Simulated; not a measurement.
# Ti2F10Ca2, a composed functional: a self-consistent calculation at fixed positions

Program: an electronic-structure code (development build), plane waves with its own PAW datasets. The cell matches entry 1545629 of the Crystallography Open Database, at 1.019 times its volume per atom.

## Input

Lengths are in Å, energies in eV and positions fractional. Keys for the starting density, mixing and convergence are left out.

```yaml
crystal:
  lattice:
    - [2.921911, 3.327362, 3.504365]
    - [2.921911, -3.327362, 3.504365]
    - [3.292086, 0.0, -7.008731]
  atoms:
    - { symbol: Ti, position: [0.0, 0.0, 0.0] }
    - { symbol: Ti, position: [0.0, 0.0, 0.5] }
    - { symbol: F, position: [0.9096, 0.0904, 0.75] }
    - { symbol: F, position: [0.0904, 0.9096, 0.25] }
    - { symbol: F, position: [0.7118, 0.3104, 0.4691] }
    - { symbol: F, position: [0.6896, 0.2882, 0.0309] }
    - { symbol: F, position: [0.2882, 0.6896, 0.5309] }
    - { symbol: F, position: [0.3104, 0.7118, 0.9691] }
    - { symbol: F, position: [0.7505, 0.7917, 0.3818] }
    - { symbol: F, position: [0.2083, 0.2495, 0.1182] }
    - { symbol: F, position: [0.2495, 0.2083, 0.6182] }
    - { symbol: F, position: [0.7917, 0.7505, 0.8818] }
    - { symbol: Ca, position: [0.5418, 0.4582, 0.75] }
    - { symbol: Ca, position: [0.4582, 0.5418, 0.25] }
kpoints:
  mp_grid: { grid: [4, 4, 3], shift: [0.5, 0.5, 0.0] }
magnetization:
  spin_polarized: false
scf:
  occupations: { method: fermi_dirac }
  lower_state_search: "off"
hamiltonian:
  pseudopotentials: { kind: paw }
  xc: { exchange: r2scan, correlation: pbesol }
basis:
  ecutwfc: 500
```

## Result

- Free energy: -16803.6449 eV per cell, -1200.2604 eV per atom (its zero depends on the PAW datasets)
- Energy extrapolated to zero smearing: -16803.4716 eV per cell
- Valence electrons: 114
- k-points at the start of the run: 16
- Spin: not polarised

Electrons near each atom are the smooth valence density's integral over a sphere (radii in Å: Ti 1.40, F 0.96, Ca 1.40). The spheres may overlap, only waves up to 11 Å⁻¹ are summed, and the values aren't ionic charges.

| Atom | Electrons |
|---|---|
| Ti 1 | 11.52 |
| Ti 2 | 11.52 |
| F 3 | 6.80 |
| F 4 | 6.80 |
| F 5 | 6.78 |
| F 6 | 6.78 |
| F 7 | 6.78 |
| F 8 | 6.78 |
| F 9 | 6.79 |
| F 10 | 6.79 |
| F 11 | 6.79 |
| F 12 | 6.79 |
| Ca 13 | 8.44 |
| Ca 14 | 8.44 |

Long-wave Fourier components of the smooth valence density, as its integral over the cell times exp(-iG·r), in electrons:

| h k l | d, Å | Re | Im |
|---|---|---|---|
| 0 1 0 | 5.184 | 10.7 | 0.00 |
| 1 0 0 | 5.184 | 10.7 | 0.00 |
| 1 0 -1 | 4.826 | 6.48 | 0.00 |
| 0 1 -1 | 4.826 | -6.48 | 0.00 |
| 1 1 0 | 4.135 | 44.2 | 0.00 |
| 0 1 1 | 3.724 | 4.46 | 0.00 |
| 1 0 1 | 3.724 | -4.46 | 0.00 |
| 0 0 2 | 3.508 | 15.6 | 0.00 |
| 1 1 -2 | 3.504 | 16.3 | 0.00 |
| 1 0 -2 | 3.346 | 34.0 | 0.00 |
| 0 1 -2 | 3.346 | 34.0 | 0.00 |
| 1 -1 0 | 3.327 | 34.2 | 0.00 |
| 1 -1 1 | 3.006 | -3.05 | 0.00 |
| 1 -1 -1 | 3.006 | 3.05 | 0.00 |

This state isn't known to be the ground state.
